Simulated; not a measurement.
# C2H5, B3LYP: a self-consistent calculation at fixed positions

Program: an electronic-structure code (development build), plane waves with its own PAW datasets. The system is an isolated atom, molecule or cluster in a periodic box.

## Input

Lengths are in Å, energies in eV and positions fractional. Keys for the starting density, mixing and convergence are left out.

```yaml
crystal:
  lattice:
    - [10.571223, 0.0, 0.0]
    - [0.0, 11.369123, 0.0]
    - [0.0, 0.0, 9.262383]
  atoms:
    - { symbol: C, position: [0.4562165, 0.453371684, 0.426034467], spin: 1.0 }
    - { symbol: C, position: [0.542295343, 0.553641794, 0.471010348] }
    - { symbol: H, position: [0.364447171, 0.463218811, 0.486892822] }
    - { symbol: H, position: [0.496944999, 0.371412357, 0.454308757] }
    - { symbol: H, position: [0.518884664, 0.628587643, 0.414378345] }
    - { symbol: H, position: [0.635552829, 0.528892634, 0.444408093] }
    - { symbol: H, position: [0.53619468, 0.566948401, 0.585621655] }
kpoints:
  mp_grid: { grid: [1, 1, 1], shift: [0, 0, 0] }
magnetization:
  spin_polarized: true
scf:
  occupations: { method: gaussian, width: 0.0691 }
hamiltonian:
  pseudopotentials: { kind: paw }
  xc: b3lyp
basis:
  ecutwfc: 420
```

## Result

- Free energy: -583.6543 eV per cell, -83.3792 eV per atom (its zero depends on the PAW datasets)
- Valence electrons: 13
- k-points at the start of the run: 1
- Spin: collinear
- Total spin moment of the cell: about 1.0 μB

Electrons near each atom are the smooth valence density's integral over a sphere (radii in Å: C 1.06, H 0.66). The spheres may overlap, only waves up to 11 Å⁻¹ are summed, and the values aren't ionic charges. The spin moments are the program's own, from other spheres that don't overlap.

| Atom | Electrons | Spin moment, μB |
|---|---|---|
| C 1 | 4.23 | 0.17 |
| C 2 | 4.76 | 0.00 |
| H 3 | 0.84 | 0.00 |
| H 4 | 0.92 | 0.00 |
| H 5 | 0.96 | 0.01 |
| H 6 | 0.93 | 0.00 |
| H 7 | 0.89 | 0.02 |

Long-wave Fourier components of the smooth valence density, as its integral over the cell times exp(-iG·r), in electrons:

| h k l | d, Å | Re | Im |
|---|---|---|---|
| 0 1 0 | 11.369 | -11.4 | 0.49 |
| 1 0 0 | 10.571 | -11.5 | 0.25 |
| 0 0 1 | 9.262 | -11.5 | -3.12 |
| 1 1 0 | 7.742 | 8.98 | -0.67 |
| 1 -1 0 | 7.742 | 11.2 | 0.28 |
| 0 1 1 | 7.181 | 9.84 | 2.24 |
| 0 1 -1 | 7.181 | 10.4 | -3.17 |
| 1 0 1 | 6.966 | 9.96 | 2.50 |
| 1 0 -1 | 6.966 | 10.3 | -3.04 |
| 1 1 1 | 5.940 | -7.49 | -1.47 |
| 1 1 -1 | 5.940 | -8.36 | 2.81 |
| 1 -1 1 | 5.940 | -9.98 | -2.86 |
| 1 -1 -1 | 5.940 | -9.79 | 2.41 |
| 0 2 0 | 5.685 | 7.69 | -0.81 |

This state isn't known to be the ground state.
